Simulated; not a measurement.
# Sn4As3Fe, PBEsol: a self-consistent calculation at fixed positions

Program: an electronic-structure code (development build), plane waves with its own PAW datasets. The cell is a crystal's, with a point defect. It was generated, and needn't be a real material.

## Input

Lengths are in Å, energies in eV and positions fractional. Keys for the starting density, mixing and convergence are left out.

```yaml
crystal:
  lattice:
    - [-2.944773, 0.06269, 2.902763]
    - [3.239005, -6.062317, 3.071614]
    - [2.870326, 5.819019, 2.953696]
  atoms:
    - { symbol: Sn, position: [0.962626, 0.995726, 0.98954] }
    - { symbol: Sn, position: [0.997909, 0.513092, 0.515191] }
    - { symbol: Sn, position: [0.490095, 0.01345, 0.492836] }
    - { symbol: Sn, position: [0.494508, 0.501149, 0.978217] }
    - { symbol: As, position: [0.994816, 0.116427, 0.377307] }
    - { symbol: Fe, position: [0.008007, 0.628682, 0.861258] }
    - { symbol: As, position: [0.516936, 0.124295, 0.890047] }
    - { symbol: As, position: [0.486511, 0.611814, 0.385464] }
kpoints:
  mp_grid: { grid: [4, 3, 3], shift: [0.5, 0.5, 0.0] }
magnetization:
  spin_polarized: false
scf:
  occupations: { method: fermi_dirac, width: 0.036 }
  lower_state_search: "off"
hamiltonian:
  pseudopotentials: { kind: paw }
  xc: pbesol
basis:
  ecutwfc: 420
```

## Result

- Free energy: -42682.7154 eV per cell, -5335.3394 eV per atom (its zero depends on the PAW datasets)
- Energy extrapolated to zero smearing: -42682.6988 eV per cell
- Valence electrons: 117
- k-points at the start of the run: 18
- Spin: not polarised

Electrons near each atom are the smooth valence density's integral over a sphere (radii in Å: Sn 1.40, As 1.40, Fe 1.40). The spheres may overlap, only waves up to 11 Å⁻¹ are summed, and the values aren't ionic charges.

| Atom | Electrons |
|---|---|
| Sn 1 | 12.47 |
| Sn 2 | 12.51 |
| Sn 3 | 12.40 |
| Sn 4 | 12.32 |
| As 5 | 14.28 |
| Fe 6 | 15.73 |
| As 7 | 14.27 |
| As 8 | 14.18 |

Long-wave Fourier components of the smooth valence density, as its integral over the cell times exp(-iG·r), in electrons:

| h k l | d, Å | Re | Im |
|---|---|---|---|
| 0 1 0 | 7.142 | -0.99 | 1.32 |
| 0 0 1 | 6.766 | 0.08 | 4.77 |
| 0 1 -1 | 5.931 | 4.19 | 4.35 |
| 0 1 1 | 4.285 | -1.55 | -4.06 |
| 1 0 0 | 4.133 | 1.29 | 1.52 |
| 0 2 -1 | 3.671 | -4.13 | 3.12 |
| 1 -1 0 | 3.622 | -1.98 | 0.12 |
| 0 2 0 | 3.571 | 39.4 | -48.3 |
| 1 0 1 | 3.538 | -1.09 | 5.95 |
| 1 1 0 | 3.534 | 2.04 | 7.90 |
| 1 0 -1 | 3.517 | 0.50 | 0.53 |
| 0 1 -2 | 3.515 | 3.25 | -2.43 |
| 1 -1 1 | 3.439 | 33.0 | -39.1 |
| 0 0 2 | 3.383 | 36.7 | 46.9 |

This state isn't known to be the ground state.
